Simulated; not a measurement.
# ErF4, a composed functional: a self-consistent calculation at fixed positions

Program: an electronic-structure code (development build), plane waves with its own PAW datasets. The system is an isolated atom, molecule or cluster in a periodic box.

## Input

Lengths are in Å, energies in eV and positions fractional. Keys for the starting density, mixing and convergence are left out.

```yaml
crystal:
  lattice:
    - [12.285951, 0.0, 0.0]
    - [0.0, 12.227014, 0.0]
    - [0.0, 0.0, 12.096729]
  atoms:
    - { symbol: Er, position: [0.49781001, 0.533924968, 0.454802952] }
    - { symbol: F, position: [0.55317078, 0.536561765, 0.653554579] }
    - { symbol: F, position: [0.448274323, 0.342753866, 0.398477978] }
    - { symbol: F, position: [0.658890347, 0.588901524, 0.346445421] }
    - { symbol: F, position: [0.341109653, 0.657246134, 0.421021223] }
kpoints:
  mp_grid: { grid: [1, 1, 1], shift: [0.0, 0.0, 0.0] }
magnetization:
  spin_polarized: false
scf:
  occupations: { method: fermi_dirac }
  lower_state_search: "off"
hamiltonian:
  pseudopotentials: { kind: paw }
  xc: { exchange: rpbe, correlation: none }
basis:
  ecutwfc: 420
```

## Result

- Free energy: -15198.1087 eV per cell, -3039.6217 eV per atom (its zero depends on the PAW datasets)
- Energy extrapolated to zero smearing: -15197.6629 eV per cell
- Valence electrons: 50
- k-points at the start of the run: 1
- Spin: not polarised

Electrons near each atom are the smooth valence density's integral over a sphere (radii in Å: Er 1.40, F 0.96). The spheres may overlap, only waves up to 11 Å⁻¹ are summed, and the values aren't ionic charges.

| Atom | Electrons |
|---|---|
| Er 1 | 19.49 |
| F 2 | 6.47 |
| F 3 | 6.47 |
| F 4 | 6.48 |
| F 5 | 6.48 |

Long-wave Fourier components of the smooth valence density, as its integral over the cell times exp(-iG·r), in electrons:

| h k l | d, Å | Re | Im |
|---|---|---|---|
| 1 0 0 | 12.286 | -41.5 | -0.21 |
| 0 1 0 | 12.227 | -40.7 | 9.71 |
| 0 0 1 | 12.097 | -39.6 | -13.3 |
| 1 1 0 | 8.667 | 34.1 | -7.82 |
| 1 -1 0 | 8.667 | 35.2 | 2.76 |
| 1 0 1 | 8.620 | 32.2 | 11.5 |
| 1 0 -1 | 8.620 | 34.8 | -6.35 |
| 0 1 1 | 8.599 | 34.4 | 1.32 |
| 0 1 -1 | 8.599 | 30.0 | -16.3 |
| 1 1 1 | 7.045 | -28.6 | -0.61 |
| 1 1 -1 | 7.045 | -29.2 | 9.09 |
| 1 -1 1 | 7.045 | -27.4 | -10.8 |
| 1 -1 -1 | 7.045 | -27.2 | 2.44 |
| 2 0 0 | 6.143 | 23.8 | 0.41 |

This state isn't known to be the ground state.
